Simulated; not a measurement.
# HfCo2Sn, PBE0: a self-consistent calculation at fixed positions

Program: an electronic-structure code (development build), plane waves with its own PAW datasets. The cell is strained, with displaced atoms. It was generated, and needn't be a real material.

## Input

Lengths are in Å, energies in eV and positions fractional. Keys for the starting density, mixing and convergence are left out.

```yaml
crystal:
  lattice:
    - [0.065219, 3.132776, 3.070878]
    - [3.023174, 0.086424, 3.049673]
    - [3.027594, 3.115991, 0.082004]
  atoms:
    - { symbol: Hf, position: [0.962232, 0.032258, 0.014963] }
    - { symbol: Co, position: [0.214148, 0.283154, 0.251781] }
    - { symbol: Co, position: [0.799456, 0.77125, 0.723903] }
    - { symbol: Sn, position: [0.552131, 0.464844, 0.511186] }
kpoints:
  mp_grid: { grid: [3, 3, 3], shift: [0, 0, 0] }
magnetization:
  spin_polarized: false
scf:
  occupations: { method: fermi_dirac }
hamiltonian:
  pseudopotentials: { kind: paw }
  xc: pbe0
basis:
  ecutwfc: 420
```

## Result

The hybrid ran on the mesh above. Its free energy and density were then corrected to a 5×5×5 mesh, by adding the change that a PBE run showed between the two meshes.

- Free energy: -31994.6457 eV per cell, -7998.6614 eV per atom (its zero depends on the PAW datasets)
- Valence electrons: 74
- k-points at the start of the run: 14
- Spin: not polarised

Electrons near each atom are the smooth valence density's integral over a sphere (radii in Å: Hf 1.40, Co 1.39, Sn 1.40). The spheres may overlap, only waves up to 11 Å⁻¹ are summed, and the values aren't ionic charges.

| Atom | Electrons |
|---|---|
| Hf 1 | 24.34 |
| Co 2 | 17.26 |
| Co 3 | 17.24 |
| Sn 4 | 12.78 |

Long-wave Fourier components of the smooth valence density, as the integral over the cell of the density times exp(-iG·r), in electrons:

| h k l | d, Å | Re | Im |
|---|---|---|---|
| 1 1 1 | 3.589 | 6.13 | 1.05 |
| 1 0 0 | 3.487 | 17.1 | 7.15 |
| 0 0 1 | 3.462 | 7.34 | -1.33 |
| 0 1 0 | 3.457 | 8.62 | -5.66 |
| 1 0 1 | 3.079 | -0.10 | -1.58 |
| 1 1 0 | 3.018 | 1.35 | 5.03 |
| 0 1 1 | 2.992 | -0.49 | -1.46 |
| 2 1 1 | 2.192 | 36.9 | -3.85 |
| 1 1 2 | 2.170 | 39.2 | -4.68 |
| 1 2 1 | 2.146 | 37.6 | -9.30 |
| 1 -1 0 | 2.122 | 35.6 | 5.07 |
| 0 1 -1 | 2.120 | 37.6 | -4.71 |
| 1 0 -1 | 2.104 | 36.2 | 0.52 |
| 2 1 2 | 1.881 | 12.9 | 2.97 |

This state isn't known to be the ground state. Spin polarisation was switched off, and a magnetic state may lie much lower.
